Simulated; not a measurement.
# HGeSrGa, revPBE: a self-consistent calculation at fixed positions

Program: an electronic-structure code (development build), plane waves with its own PAW datasets. The cell is strained, with displaced atoms. It was generated, and needn't be a real material.

## Input

Lengths are in Å, energies in eV and positions fractional. Keys for the starting density, mixing and convergence are left out.

```yaml
crystal:
  lattice:
    - [2.136783, 3.687923, 0.006909]
    - [-2.142038, 3.690957, 0.000334]
    - [0.007766, 0.00494, 5.038259]
  atoms:
    - { symbol: H, position: [0.669835, 0.679132, 0.929835] }
    - { symbol: Ge, position: [0.311813, 0.323806, 0.460668] }
    - { symbol: Sr, position: [0.065448, 0.979225, 0.996276] }
    - { symbol: Ga, position: [0.69765, 0.613619, 0.566894] }
kpoints:
  mp_grid: { grid: [5, 5, 4], shift: [0.5, 0.0, 0.5] }
magnetization:
  spin_polarized: false
scf:
  occupations: { method: fermi_dirac, width: 0.0227 }
  lower_state_search: "off"
hamiltonian:
  pseudopotentials: { kind: paw }
  xc: revpbe
basis:
  ecutwfc: 420
```

## Result

- Free energy: -11652.5856 eV per cell, -2913.1464 eV per atom (its zero depends on the PAW datasets)
- Energy extrapolated to zero smearing: -11652.5856 eV per cell
- Valence electrons: 38
- k-points at the start of the run: 50
- Spin: not polarised

Electrons near each atom are the smooth valence density's integral over a sphere (radii in Å: H 0.66, Ge 1.40, Sr 1.40, Ga 1.40). The spheres may overlap, only waves up to 11 Å⁻¹ are summed, and the values aren't ionic charges.

| Atom | Electrons |
|---|---|
| H 1 | 0.67 |
| Ge 2 | 13.08 |
| Sr 3 | 8.06 |
| Ga 4 | 12.20 |

Long-wave Fourier components of the smooth valence density, as its integral over the cell times exp(-iG·r), in electrons:

| h k l | d, Å | Re | Im |
|---|---|---|---|
| 0 0 1 | 5.038 | -13.9 | 2.15 |
| 0 1 0 | 3.704 | -7.15 | -1.64 |
| 1 0 0 | 3.699 | -2.56 | -2.14 |
| 1 1 0 | 3.689 | -5.94 | -3.40 |
| 1 0 1 | 2.987 | 4.16 | -0.73 |
| 0 1 -1 | 2.987 | 19.5 | 5.92 |
| 0 1 1 | 2.982 | 9.83 | 2.42 |
| 1 1 1 | 2.979 | 18.8 | -1.08 |
| 1 0 -1 | 2.977 | 16.0 | -0.05 |
| 1 1 -1 | 2.974 | 7.74 | -1.32 |
| 0 0 2 | 2.519 | 17.1 | -1.36 |
| 1 -1 0 | 2.139 | 16.7 | -4.44 |
| 1 2 0 | 2.134 | 17.0 | 4.74 |
| 2 1 0 | 2.131 | 17.0 | 0.30 |

This state isn't known to be the ground state.
